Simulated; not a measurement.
# Ca4Al8Ge8, revPBE: a self-consistent calculation at fixed positions

Program: an electronic-structure code (development build), plane waves with its own PAW datasets. The cell is strained, with displaced atoms. It was generated, and needn't be a real material.

## Input

Lengths are in Å, energies in eV and positions fractional. Keys for the starting density, mixing and convergence are left out.

```yaml
crystal:
  lattice:
    - [6.058679, 3.631928, 0.118571]
    - [-4.108349, 7.383765, -0.123568]
    - [0.154979, -0.033131, 7.141378]
  atoms:
    - { symbol: Ca, position: [0.986811, 0.998389, 0.99877] }
    - { symbol: Ca, position: [0.013111, 0.497187, 0.988774] }
    - { symbol: Ca, position: [0.495797, 0.257709, 0.967227] }
    - { symbol: Ca, position: [0.506528, 0.760128, 0.98829] }
    - { symbol: Al, position: [0.17321, 0.223912, 0.649681] }
    - { symbol: Al, position: [0.187899, 0.747122, 0.629377] }
    - { symbol: Al, position: [0.645296, 0.00155, 0.611261] }
    - { symbol: Al, position: [0.680627, 0.516117, 0.614857] }
    - { symbol: Al, position: [0.342151, 0.499702, 0.365011] }
    - { symbol: Al, position: [0.341902, 0.988026, 0.37815] }
    - { symbol: Al, position: [0.828646, 0.24648, 0.365336] }
    - { symbol: Al, position: [0.816124, 0.745244, 0.391059] }
    - { symbol: Ge, position: [0.15213, 0.241798, 0.273018] }
    - { symbol: Ge, position: [0.141461, 0.767148, 0.270974] }
    - { symbol: Ge, position: [0.638655, 0.008843, 0.223255] }
    - { symbol: Ge, position: [0.660334, 0.495523, 0.241958] }
    - { symbol: Ge, position: [0.346179, 0.486914, 0.756129] }
    - { symbol: Ge, position: [0.319352, 0.984845, 0.727556] }
    - { symbol: Ge, position: [0.845713, 0.258692, 0.714924] }
    - { symbol: Ge, position: [0.838273, 0.737935, 0.74372] }
kpoints:
  mp_grid: { grid: [3, 2, 3], shift: [0.0, 0.5, 0.5] }
magnetization:
  spin_polarized: false
scf:
  occupations: { method: methfessel_paxton, width: 0.0467 }
  lower_state_search: "off"
hamiltonian:
  pseudopotentials: { kind: paw }
  xc: revpbe
basis:
  ecutwfc: 420
```

## Result

- Free energy: -45994.5016 eV per cell, -2299.7251 eV per atom (its zero depends on the PAW datasets)
- Energy extrapolated to zero smearing: -45994.5012 eV per cell
- Valence electrons: 176
- k-points at the start of the run: 9
- Spin: not polarised

Electrons near each atom are the smooth valence density's integral over a sphere (radii in Å: Ca 1.40, Al 1.40, Ge 1.40). The spheres may overlap, only waves up to 11 Å⁻¹ are summed, and the values aren't ionic charges.

| Atom | Electrons |
|---|---|
| Ca 1 | 8.47 |
| Ca 2 | 8.46 |
| Ca 3 | 8.52 |
| Ca 4 | 8.50 |
| Al 5 | 2.24 |
| Al 6 | 2.19 |
| Al 7 | 2.03 |
| Al 8 | 2.20 |
| Al 9 | 2.02 |
| Al 10 | 2.30 |
| Al 11 | 2.22 |
| Al 12 | 2.13 |
| Ge 13 | 13.13 |
| Ge 14 | 13.15 |
| Ge 15 | 13.17 |
| Ge 16 | 13.20 |
| Ge 17 | 13.15 |
| Ge 18 | 13.45 |
| Ge 19 | 13.22 |
| Ge 20 | 13.23 |

Long-wave Fourier components of the smooth valence density, as its integral over the cell times exp(-iG·r), in electrons:

| h k l | d, Å | Re | Im |
|---|---|---|---|
| 0 1 0 | 8.443 | 0.81 | -0.68 |
| 0 0 1 | 7.136 | 16.7 | 3.03 |
| 1 0 0 | 7.057 | 0.77 | -0.35 |
| 0 1 -1 | 5.533 | -0.47 | 5.31 |
| 1 1 0 | 5.505 | 0.08 | -3.67 |
| 0 1 1 | 5.370 | -1.49 | -2.24 |
| 1 -1 0 | 5.329 | 0.83 | -4.39 |
| 1 0 1 | 5.105 | -2.71 | 2.47 |
| 1 0 -1 | 4.935 | -5.82 | 3.51 |
| 1 1 1 | 4.373 | -1.68 | 5.49 |
| 1 -1 1 | 4.364 | 1.57 | 4.79 |
| 1 1 -1 | 4.345 | -2.35 | 6.42 |
| 0 2 0 | 4.221 | 0.19 | 5.52 |
| 1 -1 -1 | 4.181 | 2.65 | 2.05 |

This state isn't known to be the ground state.
